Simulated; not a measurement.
# S, revPBE: a self-consistent calculation at fixed positions

Program: an electronic-structure code (development build), plane waves with its own PAW datasets. The system is an isolated atom, molecule or cluster in a periodic box.

## Input

Lengths are in Å, energies in eV and positions fractional. Keys for the starting density, mixing and convergence are left out.

```yaml
crystal:
  lattice:
    - [11.629078, 0.0, 0.0]
    - [0.0, 9.896001, 0.0]
    - [0.0, 0.0, 11.990936]
  atoms:
    - { symbol: S, position: [0.056536, 0.538988, 0.675028] }
kpoints:
  mp_grid: { grid: [1, 1, 1], shift: [0.0, 0.0, 0.0] }
magnetization:
  spin_polarized: false
scf:
  occupations: { method: fermi_dirac }
  lower_state_search: "off"
hamiltonian:
  pseudopotentials: { kind: paw }
  xc: revpbe
basis:
  ecutwfc: 420
```

## Result

- Free energy: -901.1183 eV per cell, -901.1183 eV per atom (its zero depends on the PAW datasets)
- Energy extrapolated to zero smearing: -900.9273 eV per cell
- Valence electrons: 6
- k-points at the start of the run: 1
- Spin: not polarised

Electrons near each atom are the smooth valence density's integral over a sphere (radii in Å: S 1.32). The spheres may overlap, only waves up to 11 Å⁻¹ are summed, and the values aren't ionic charges.

| Atom | Electrons |
|---|---|
| S 1 | 4.70 |

Long-wave Fourier components of the smooth valence density, as its integral over the cell times exp(-iG·r), in electrons:

| h k l | d, Å | Re | Im |
|---|---|---|---|
| 0 0 1 | 11.991 | -2.57 | 5.04 |
| 1 0 0 | 11.629 | 5.29 | -1.96 |
| 0 1 0 | 9.896 | -5.35 | 1.34 |
| 1 0 1 | 8.348 | -0.61 | 5.29 |
| 1 0 -1 | 8.348 | -3.91 | -3.61 |
| 0 1 1 | 7.632 | 1.17 | -5.07 |
| 0 1 -1 | 7.632 | 3.42 | 3.92 |
| 1 1 0 | 7.537 | -4.28 | 2.93 |
| 1 -1 0 | 7.537 | -5.15 | 0.57 |
| 1 1 1 | 6.381 | -0.63 | -4.86 |
| 1 1 -1 | 6.381 | 4.30 | 2.35 |
| 1 -1 1 | 6.381 | 1.73 | -4.58 |
| 1 -1 -1 | 6.381 | 2.69 | 4.09 |
| 0 0 2 | 5.995 | -2.80 | -3.86 |

This state isn't known to be the ground state.
